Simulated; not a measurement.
# Be2Cd2Ni4W, a composed functional: a self-consistent calculation at fixed positions

Program: an electronic-structure code (development build), plane waves with its own PAW datasets. The cell is a stack of two films. It was generated, and needn't be a real material.

## Input

Lengths are in Å, energies in eV and positions fractional. Keys for the starting density, mixing and convergence are left out.

```yaml
crystal:
  lattice:
    - [4.123189, 0.043143, 0.043908]
    - [1.960763, -6.126629, 0.068229]
    - [0.057007, -0.040315, 5.320459]
  atoms:
    - { symbol: Be, position: [0.144171, 0.485172, 0.073266] }
    - { symbol: Be, position: [0.306859, 0.149775, 0.330613] }
    - { symbol: Cd, position: [0.694633, 0.42426, 0.378502] }
    - { symbol: Cd, position: [0.945727, 0.858725, 0.29461] }
    - { symbol: Ni, position: [0.158441, 0.014804, 0.719297] }
    - { symbol: Ni, position: [0.365252, 0.597302, 0.726267] }
    - { symbol: Ni, position: [0.945232, 0.392789, 0.708532] }
    - { symbol: Ni, position: [0.806432, 0.783626, 0.723683] }
    - { symbol: W, position: [0.5939, 0.186384, 0.746173] }
kpoints:
  mp_grid: { grid: [5, 3, 4], shift: [0.0, 0.0, 0.5] }
magnetization:
  spin_polarized: false
scf:
  occupations: { method: fermi_dirac }
  lower_state_search: "off"
hamiltonian:
  pseudopotentials: { kind: paw }
  xc:
    exchange: { pbe: { weight: 1.0, kappa: 1.022, mu: 0.1721 } }
    correlation: pbe
basis:
  ecutwfc: 420
```

## Result

- Free energy: -50219.0347 eV per cell, -5579.8927 eV per atom (its zero depends on the PAW datasets)
- Energy extrapolated to zero smearing: -50218.9173 eV per cell
- Valence electrons: 130
- k-points at the start of the run: 30
- Spin: not polarised

Electrons near each atom are the smooth valence density's integral over a sphere (radii in Å: Be 1.31, Cd 1.40, Ni 1.38, W 1.40). The spheres may overlap, only waves up to 11 Å⁻¹ are summed, and the values aren't ionic charges.

| Atom | Electrons |
|---|---|
| Be 1 | 1.79 |
| Be 2 | 1.66 |
| Cd 3 | 19.43 |
| Cd 4 | 18.77 |
| Ni 5 | 18.16 |
| Ni 6 | 18.03 |
| Ni 7 | 18.78 |
| Ni 8 | 17.92 |
| W 9 | 12.75 |

Long-wave Fourier components of the smooth valence density, as its integral over the cell times exp(-iG·r), in electrons:

| h k l | d, Å | Re | Im |
|---|---|---|---|
| 0 1 0 | 6.146 | -7.26 | 7.44 |
| 0 0 1 | 5.319 | -29.5 | 44.8 |
| 0 1 1 | 4.053 | 9.68 | -0.67 |
| 0 1 -1 | 3.991 | 5.52 | 3.43 |
| 1 0 0 | 3.940 | 19.6 | 18.8 |
| 1 1 0 | 3.876 | 17.8 | -0.97 |
| 1 0 1 | 3.190 | 9.07 | -10.6 |
| 1 1 1 | 3.171 | 3.34 | -1.17 |
| 1 0 -1 | 3.142 | -16.7 | -10.7 |
| 1 1 -1 | 3.095 | -19.6 | 15.2 |
| 0 2 0 | 3.073 | 8.96 | 22.4 |
| 1 -1 0 | 2.946 | 14.2 | -18.6 |
| 1 2 0 | 2.867 | -30.8 | 12.3 |
| 0 2 1 | 2.679 | 14.0 | -11.1 |

This state isn't known to be the ground state.
